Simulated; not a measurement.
# Be8Ni4, a composed functional: a self-consistent calculation at fixed positions

Program: an electronic-structure code (development build), plane waves with its own PAW datasets. The cell is a known structure type with other elements put in, then strained and with its atoms displaced. It was generated, and needn't be a real material.

## Input

Lengths are in Å, energies in eV and positions fractional. Keys for the starting density, mixing and convergence are left out.

```yaml
crystal:
  lattice:
    - [4.205551, -0.071784, 0.105107]
    - [-2.164943, 3.818375, -0.078141]
    - [0.171013, -0.048073, 7.15426]
  atoms:
    - { symbol: Be, position: [0.825094, 0.661702, 0.247843] }
    - { symbol: Be, position: [0.160832, 0.818024, 0.749242] }
    - { symbol: Be, position: [0.335697, 0.167999, 0.252047] }
    - { symbol: Be, position: [0.167102, 0.333614, 0.750789] }
    - { symbol: Be, position: [0.842684, 0.169142, 0.246678] }
    - { symbol: Be, position: [0.656192, 0.82791, 0.751347] }
    - { symbol: Be, position: [0.015906, 0.005527, 0.000851] }
    - { symbol: Be, position: [0.990977, 0.992554, 0.500975] }
    - { symbol: Ni, position: [0.342156, 0.667473, 0.059366] }
    - { symbol: Ni, position: [0.667253, 0.333304, 0.563103] }
    - { symbol: Ni, position: [0.335597, 0.676792, 0.437867] }
    - { symbol: Ni, position: [0.66642, 0.326328, 0.934281] }
kpoints:
  mp_grid: { grid: [5, 5, 3], shift: [0.0, 0.5, 0.0] }
magnetization:
  spin_polarized: false
scf:
  occupations: { method: fermi_dirac, width: 0.0107 }
  lower_state_search: "off"
hamiltonian:
  pseudopotentials: { kind: paw }
  xc: { exchange: { rpbe: 0.15, slater: 0.85 }, correlation: vwn5 }
basis:
  ecutwfc: 420
```

## Result

- Free energy: -23874.4622 eV per cell, -1989.5385 eV per atom (its zero depends on the PAW datasets)
- Energy extrapolated to zero smearing: -23874.4617 eV per cell
- Valence electrons: 88
- k-points at the start of the run: 38
- Spin: not polarised

Electrons near each atom are the smooth valence density's integral over a sphere (radii in Å: Be 1.31, Ni 1.38). The spheres may overlap, only waves up to 11 Å⁻¹ are summed, and the values aren't ionic charges.

| Atom | Electrons |
|---|---|
| Be 1 | 2.27 |
| Be 2 | 2.31 |
| Be 3 | 2.31 |
| Be 4 | 2.29 |
| Be 5 | 2.29 |
| Be 6 | 2.32 |
| Be 7 | 2.26 |
| Be 8 | 2.24 |
| Ni 9 | 17.73 |
| Ni 10 | 17.74 |
| Ni 11 | 17.73 |
| Ni 12 | 17.75 |

Long-wave Fourier components of the smooth valence density, as its integral over the cell times exp(-iG·r), in electrons:

| h k l | d, Å | Re | Im |
|---|---|---|---|
| 0 0 1 | 7.147 | 0.05 | 0.73 |
| 0 1 0 | 3.781 | -25.7 | 0.22 |
| 1 -1 0 | 3.724 | -27.5 | 0.36 |
| 1 0 0 | 3.621 | -27.7 | 0.49 |
| 0 0 2 | 3.574 | 37.8 | 0.66 |
| 1 -1 1 | 3.371 | 18.2 | 0.41 |
| 0 1 -1 | 3.359 | -18.0 | -0.07 |
| 0 1 1 | 3.325 | 17.6 | -1.03 |
| 1 0 1 | 3.278 | -17.8 | 0.01 |
| 1 -1 -1 | 3.238 | -16.6 | 1.68 |
| 1 0 -1 | 3.184 | 16.7 | 0.01 |
| 1 -1 2 | 2.644 | -17.7 | -0.52 |
| 0 1 -2 | 2.613 | -16.5 | 0.31 |
| 1 0 2 | 2.591 | -17.7 | -0.46 |

This state isn't known to be the ground state.
